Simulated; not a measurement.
# Ba2Sb2Li2, a composed functional: a self-consistent calculation at fixed positions

Program: an electronic-structure code (development build), plane waves with its own PAW datasets. The cell is strained, with displaced atoms. It was generated, and needn't be a real material.

## Input

Lengths are in Å, energies in eV and positions fractional. Keys for the starting density, mixing and convergence are left out.

```yaml
crystal:
  lattice:
    - [4.815489, 0.034614, -0.032261]
    - [-2.377768, 4.32464, -0.013435]
    - [-0.059369, -0.062826, 9.010171]
  atoms:
    - { symbol: Ba, position: [0.025559, 0.024103, 0.000314] }
    - { symbol: Ba, position: [0.927746, 0.932619, 0.495852] }
    - { symbol: Sb, position: [0.652815, 0.282301, 0.226493] }
    - { symbol: Sb, position: [0.309218, 0.662588, 0.752601] }
    - { symbol: Li, position: [0.398173, 0.797846, 0.267613] }
    - { symbol: Li, position: [0.648136, 0.373492, 0.750223] }
kpoints:
  mp_grid: { grid: [4, 4, 2], shift: [0.0, 0.5, 0.5] }
magnetization:
  spin_polarized: false
scf:
  occupations: { method: cold, width: 0.0486 }
  lower_state_search: "off"
hamiltonian:
  pseudopotentials: { kind: paw }
  xc: { exchange: rpbe, correlation: pbe }
basis:
  ecutwfc: 420
```

## Result

- Free energy: -25319.8028 eV per cell, -4219.9671 eV per atom (its zero depends on the PAW datasets)
- Energy extrapolated to zero smearing: -25319.8028 eV per cell
- Valence electrons: 56
- k-points at the start of the run: 16
- Spin: not polarised

Electrons near each atom are the smooth valence density's integral over a sphere (radii in Å: Ba 1.40, Sb 1.40, Li 1.40). The spheres may overlap, only waves up to 11 Å⁻¹ are summed, and the values aren't ionic charges.

| Atom | Electrons |
|---|---|
| Ba 1 | 7.39 |
| Ba 2 | 7.37 |
| Sb 3 | 13.29 |
| Sb 4 | 13.20 |
| Li 5 | 3.04 |
| Li 6 | 2.68 |

Long-wave Fourier components of the smooth valence density, as the integral over the cell of the density times exp(-iG·r), in electrons:

| h k l | d, Å | Re | Im |
|---|---|---|---|
| 0 0 1 | 9.009 | 2.04 | -0.08 |
| 0 0 2 | 4.505 | -15.8 | -2.28 |
| 0 1 0 | 4.341 | 1.59 | 0.51 |
| 1 0 0 | 4.236 | -3.31 | 0.71 |
| 1 -1 0 | 4.186 | -5.79 | 0.04 |
| 0 1 -1 | 3.932 | 16.3 | 1.33 |
| 0 1 1 | 3.890 | -16.3 | -10.2 |
| 1 0 -1 | 3.861 | -16.3 | -4.19 |
| 1 0 1 | 3.807 | 15.5 | 0.83 |
| 1 -1 -1 | 3.803 | 11.9 | -3.37 |
| 1 -1 1 | 3.789 | -13.8 | 0.69 |
| 0 1 -2 | 3.147 | 17.8 | 0.72 |
| 1 0 -2 | 3.114 | 15.3 | 0.62 |
| 0 1 2 | 3.105 | 10.9 | 1.99 |

This state isn't known to be the ground state.
